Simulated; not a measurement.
# Cs4Sn2C4, HSE06: a self-consistent calculation at fixed positions

Program: an electronic-structure code (development build), plane waves with its own PAW datasets. The cell is a known structure type with other elements put in, at an estimated volume. It was generated, and needn't be a real material.

## Input

Lengths are in Å, energies in eV and positions fractional. Keys for the starting density, mixing and convergence are left out.

```yaml
crystal:
  lattice:
    - [0.0, 0.0, 6.555134]
    - [6.909147, -3.64525, 3.277567]
    - [6.909147, 3.64525, -3.277567]
  atoms:
    - { symbol: Cs, position: [0.34, 0.0129, 0.6929] }
    - { symbol: Cs, position: [0.66, 0.9871, 0.3071] }
    - { symbol: Cs, position: [0.16, 0.6929, 0.0129] }
    - { symbol: Cs, position: [0.84, 0.3071, 0.9871] }
    - { symbol: Sn, position: [0.25, 0.5, 0.5] }
    - { symbol: Sn, position: [0.75, 0.5, 0.5] }
    - { symbol: C, position: [0.3252, 0.773, 0.4234] }
    - { symbol: C, position: [0.6748, 0.227, 0.5766] }
    - { symbol: C, position: [0.1748, 0.4234, 0.773] }
    - { symbol: C, position: [0.8252, 0.5766, 0.227] }
kpoints:
  mp_grid: { grid: [2, 2, 2], shift: [0, 0, 0] }
magnetization:
  spin_polarized: false
scf:
  occupations: { method: gaussian, width: 0.01 }
hamiltonian:
  pseudopotentials: { kind: paw }
  xc: hse06
basis:
  ecutwfc: 420
```

## Result

The hybrid ran on the mesh above. Its free energy and density were then corrected to a 4×3×3 mesh, by adding the change that a PBE run showed between the two meshes.

- Free energy: -35747.3342 eV per cell, -3574.7334 eV per atom (its zero depends on the PAW datasets)
- Valence electrons: 80
- k-points at the start of the run: 5
- Spin: not polarised

Electrons near each atom are the smooth valence density's integral over a sphere (radii in Å: Cs 1.40, Sn 1.40, C 1.06). The spheres may overlap, only waves up to 11 Å⁻¹ are summed, and the values aren't ionic charges.

| Atom | Electrons |
|---|---|
| Cs 1 | 6.70 |
| Cs 2 | 6.70 |
| Cs 3 | 6.70 |
| Cs 4 | 6.70 |
| Sn 5 | 12.18 |
| Sn 6 | 12.18 |
| C 7 | 3.20 |
| C 8 | 3.20 |
| C 9 | 3.20 |
| C 10 | 3.20 |

Long-wave Fourier components of the smooth valence density, as its integral over the cell times exp(-iG·r), in electrons:

| h k l | d, Å | Re | Im |
|---|---|---|---|
| 0 1 1 | 6.909 | 21.9 | 0.00 |
| 0 0 1 | 6.448 | -21.0 | 0.00 |
| 0 1 0 | 6.448 | -21.0 | 0.00 |
| 1 0 -2 | 3.983 | 4.71 | 0.00 |
| 1 1 1 | 3.983 | 4.71 | 0.00 |
| 1 2 0 | 3.983 | -4.71 | 0.00 |
| 1 -1 -1 | 3.983 | -4.71 | 0.00 |
| 0 1 2 | 3.894 | -27.1 | 0.00 |
| 0 2 1 | 3.894 | -27.1 | 0.00 |
| 0 1 -1 | 3.645 | 4.83 | 0.00 |
| 0 2 2 | 3.455 | -3.50 | 0.00 |
| 2 1 -1 | 3.278 | 6.96 | 0.00 |
| 0 0 2 | 3.224 | 16.8 | 0.00 |
| 0 2 0 | 3.224 | 16.8 | 0.00 |

This state isn't known to be the ground state.
